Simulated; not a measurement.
# Ba3Er4O9, PBE: a self-consistent calculation at fixed positions

Program: an electronic-structure code (development build), plane waves with its own PAW datasets. The cell is a slab in vacuum. It was generated, and needn't be a real material.

## Input

Lengths are in Å, energies in eV and positions fractional. Keys for the starting density, mixing and convergence are left out.

```yaml
crystal:
  lattice:
    - [11.439019, 0.0, 0.0]
    - [-0.021788, -5.992407, 0.0]
    - [0.0, 0.0, 16.748019]
  atoms:
    - { symbol: Ba, position: [0.720988, 0.527224, 0.227555] }
    - { symbol: Ba, position: [0.338494, 0.059861, 0.135808] }
    - { symbol: Ba, position: [0.667261, 0.030822, 0.045974] }
    - { symbol: Er, position: [0.097424, 0.557221, 0.154888] }
    - { symbol: Er, position: [0.470401, 0.557579, 0.090932] }
    - { symbol: Er, position: [0.95541, 0.008747, 0.214783] }
    - { symbol: Er, position: [0.857278, 0.559024, 0.031782] }
    - { symbol: O, position: [0.512097, 0.773407, 0.182923] }
    - { symbol: O, position: [0.686717, 0.610972, 0.068165] }
    - { symbol: O, position: [0.548807, 0.266913, 0.152674] }
    - { symbol: O, position: [0.258678, 0.447565, 0.113857] }
    - { symbol: O, position: [0.392487, 0.798367, 0.012817] }
    - { symbol: O, position: [0.158199, 0.882475, 0.219084] }
    - { symbol: O, position: [0.08105, 0.45924, 0.011714] }
    - { symbol: O, position: [0.903094, 0.322511, 0.142297] }
    - { symbol: O, position: [0.954321, 0.820874, 0.103837] }
kpoints:
  mp_grid: { grid: [2, 3, 1], shift: [0.0, 0.5, 0.0] }
magnetization:
  spin_polarized: false
scf:
  occupations: { method: fermi_dirac }
  lower_state_search: "off"
hamiltonian:
  pseudopotentials: { kind: paw }
  xc: pbe
basis:
  ecutwfc: 420
```

## Result

- Free energy: -71307.9576 eV per cell, -4456.7473 eV per atom (its zero depends on the PAW datasets)
- Energy extrapolated to zero smearing: -71306.7300 eV per cell
- Valence electrons: 172
- k-points at the start of the run: 4
- Spin: not polarised

Electrons near each atom are the smooth valence density's integral over a sphere (radii in Å: Ba 1.40, Er 1.40, O 0.95). The spheres may overlap, only waves up to 11 Å⁻¹ are summed, and the values aren't ionic charges.

| Atom | Electrons |
|---|---|
| Ba 1 | 7.33 |
| Ba 2 | 7.41 |
| Ba 3 | 7.35 |
| Er 4 | 20.04 |
| Er 5 | 20.22 |
| Er 6 | 20.05 |
| Er 7 | 20.14 |
| O 8 | 5.55 |
| O 9 | 5.64 |
| O 10 | 5.55 |
| O 11 | 5.57 |
| O 12 | 5.47 |
| O 13 | 5.50 |
| O 14 | 5.32 |
| O 15 | 5.55 |
| O 16 | 5.59 |

Long-wave Fourier components of the smooth valence density, as its integral over the cell times exp(-iG·r), in electrons:

| h k l | d, Å | Re | Im |
|---|---|---|---|
| 0 0 1 | 16.748 | 111 | -106 |
| 1 0 0 | 11.439 | 19.1 | 9.83 |
| 1 0 1 | 9.446 | 3.37 | -9.70 |
| 1 0 -1 | 9.446 | 2.46 | 25.9 |
| 0 0 2 | 8.374 | 4.40 | -106 |
| 1 0 2 | 6.757 | -21.9 | 7.18 |
| 1 0 -2 | 6.757 | -15.2 | 14.1 |
| 0 1 0 | 5.992 | -37.1 | 26.8 |
| 2 0 0 | 5.720 | 32.4 | 11.7 |
| 0 1 1 | 5.642 | -26.4 | 30.6 |
| 0 1 -1 | 5.642 | -51.5 | 9.12 |
| 0 0 3 | 5.583 | -33.5 | -37.2 |
| 2 0 1 | 5.413 | 16.8 | -12.1 |
| 2 0 -1 | 5.413 | 18.2 | 40.0 |

This state isn't known to be the ground state.
